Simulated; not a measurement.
# F6MnSn, a composed functional: a self-consistent calculation at fixed positions

Program: an electronic-structure code (development build), plane waves with its own PAW datasets. The cell is a known structure type with other elements put in, at an estimated volume. It was generated, and needn't be a real material.

## Input

Lengths are in Å, energies in eV and positions fractional. Keys for the starting density, mixing and convergence are left out.

```yaml
crystal:
  lattice:
    - [5.178506, 0.0, 0.0]
    - [-2.516661, 4.581565, 0.0]
    - [0.068473, -2.732299, 4.892773]
  atoms:
    - { symbol: F, position: [0.2508, 0.8537, 0.7367] }
    - { symbol: F, position: [0.7492, 0.1463, 0.2633] }
    - { symbol: F, position: [0.5758, 0.4399, 0.7232] }
    - { symbol: F, position: [0.4242, 0.5601, 0.2768] }
    - { symbol: F, position: [0.8644, 0.1243, 0.7376] }
    - { symbol: F, position: [0.1356, 0.8757, 0.2624] }
    - { symbol: Mn, position: [0.0, 0.0, 0.0] }
    - { symbol: Sn, position: [0.5, 0.0, 0.5] }
kpoints:
  mp_grid: { grid: [4, 5, 4], shift: [0.5, 0.5, 0.5] }
magnetization:
  spin_polarized: false
scf:
  occupations: { method: fermi_dirac }
  lower_state_search: "off"
hamiltonian:
  pseudopotentials: { kind: paw }
  xc:
    exchange: { pbe: { weight: 1.0, kappa: 0.451, mu: 0.2303 } }
    correlation: { pbe: { weight: 1.0, beta: 0.0586 } }
basis:
  ecutwfc: 420
```

## Result

- Free energy: -14761.7844 eV per cell, -1845.2230 eV per atom (its zero depends on the PAW datasets)
- Energy extrapolated to zero smearing: -14761.6203 eV per cell
- Valence electrons: 71
- k-points at the start of the run: 40
- Spin: not polarised

Electrons near each atom are the smooth valence density's integral over a sphere (radii in Å: F 0.96, Mn 1.40, Sn 1.40). The spheres may overlap, only waves up to 11 Å⁻¹ are summed, and the values aren't ionic charges.

| Atom | Electrons |
|---|---|
| F 1 | 6.71 |
| F 2 | 6.71 |
| F 3 | 6.71 |
| F 4 | 6.71 |
| F 5 | 6.72 |
| F 6 | 6.72 |
| Mn 7 | 14.00 |
| Sn 8 | 13.09 |

Long-wave Fourier components of the smooth valence density, as the integral over the cell of the density times exp(-iG·r), in electrons:

| h k l | d, Å | Re | Im |
|---|---|---|---|
| 0 0 1 | 4.893 | -2.34 | 0.00 |
| 1 0 0 | 4.396 | -0.97 | 0.00 |
| 1 -1 0 | 4.297 | -0.51 | 0.00 |
| 0 1 -1 | 4.286 | -0.78 | 0.00 |
| 0 1 0 | 4.000 | 26.1 | 0.00 |
| 1 -1 1 | 3.801 | 24.6 | 0.00 |
| 1 0 -1 | 3.769 | 24.4 | 0.00 |
| 1 0 1 | 2.928 | 16.9 | 0.00 |
| 1 -1 -1 | 2.856 | 13.5 | 0.00 |
| 0 1 -2 | 2.774 | 13.9 | 0.00 |
| 1 1 -1 | 2.643 | 7.26 | 0.00 |
| 1 -2 1 | 2.610 | -0.11 | 0.00 |
| 2 -1 0 | 2.588 | 0.26 | 0.00 |
| 0 1 1 | 2.547 | 5.60 | 0.00 |

This state isn't known to be the ground state. Spin polarisation was switched off, and a magnetic state may lie much lower.
